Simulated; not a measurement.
# LaNi8Mg2, r2SCAN: a self-consistent calculation at fixed positions

Program: an electronic-structure code (development build), plane waves with its own PAW datasets. The cell is a crystal's, with a point defect. It was generated, and needn't be a real material.

## Input

Lengths are in Å, energies in eV and positions fractional. Keys for the starting density, mixing and convergence are left out.

```yaml
crystal:
  lattice:
    - [4.979753, 0.014457, 0.021064]
    - [-2.477356, 4.26543, 0.010228]
    - [0.025697, -2.809691, 7.962612]
  atoms:
    - { symbol: La, position: [0.984929, 0.965602, 0.997844] }
    - { symbol: Ni, position: [0.474169, 0.988417, 0.475448] }
    - { symbol: Ni, position: [0.689201, 0.318605, 0.990237] }
    - { symbol: Ni, position: [0.329299, 0.661835, 0.978152] }
    - { symbol: Ni, position: [0.572104, 0.155727, 0.241741] }
    - { symbol: Ni, position: [0.086854, 0.664913, 0.255747] }
    - { symbol: Ni, position: [0.409076, 0.327522, 0.759786] }
    - { symbol: Ni, position: [0.952407, 0.32063, 0.74754] }
    - { symbol: Ni, position: [0.419383, 0.843358, 0.75163] }
    - { symbol: Mg, position: [0.142076, 0.303011, 0.45699] }
    - { symbol: Mg, position: [0.870244, 0.752947, 0.56545] }
kpoints:
  mp_grid: { grid: [4, 5, 3], shift: [0.5, 0.5, 0.5] }
magnetization:
  spin_polarized: false
scf:
  occupations: { method: gaussian, width: 0.2263 }
  lower_state_search: "off"
hamiltonian:
  pseudopotentials: { kind: paw }
  xc: r2scan
basis:
  ecutwfc: 500
```

## Result

- Free energy: -56879.3837 eV per cell, -5170.8531 eV per atom (its zero depends on the PAW datasets)
- Energy extrapolated to zero smearing: -56879.2141 eV per cell
- Valence electrons: 175
- k-points at the start of the run: 30
- Spin: not polarised

Electrons near each atom are the smooth valence density's integral over a sphere (radii in Å: La 1.40, Ni 1.38, Mg 1.40). The spheres may overlap, only waves up to 11 Å⁻¹ are summed, and the values aren't ionic charges.

| Atom | Electrons |
|---|---|
| La 1 | 8.37 |
| Ni 2 | 17.65 |
| Ni 3 | 17.85 |
| Ni 4 | 17.94 |
| Ni 5 | 17.63 |
| Ni 6 | 17.68 |
| Ni 7 | 17.90 |
| Ni 8 | 17.92 |
| Ni 9 | 17.88 |
| Mg 10 | 8.93 |
| Mg 11 | 8.97 |

Long-wave Fourier components of the smooth valence density, as its integral over the cell times exp(-iG·r), in electrons:

| h k l | d, Å | Re | Im |
|---|---|---|---|
| 0 0 1 | 7.976 | 10.2 | 19.3 |
| 1 0 0 | 4.254 | -24.1 | -14.2 |
| 1 -1 0 | 4.222 | -55.0 | -2.63 |
| 0 1 -1 | 4.199 | -30.0 | 6.62 |
| 1 -1 1 | 4.043 | -29.0 | 18.5 |
| 1 0 -1 | 4.042 | -10.8 | 13.5 |
| 0 1 0 | 4.036 | -0.28 | -12.1 |
| 0 0 2 | 3.988 | -13.5 | 10.3 |
| 1 0 1 | 3.519 | 1.67 | -4.26 |
| 1 -1 -1 | 3.483 | 15.8 | -16.7 |
| 0 1 -2 | 3.461 | 1.74 | 14.6 |
| 0 1 1 | 3.203 | -11.7 | -10.7 |
| 1 -1 2 | 3.199 | 8.35 | -1.83 |
| 1 0 -2 | 3.185 | -13.5 | 17.2 |

This state isn't known to be the ground state.
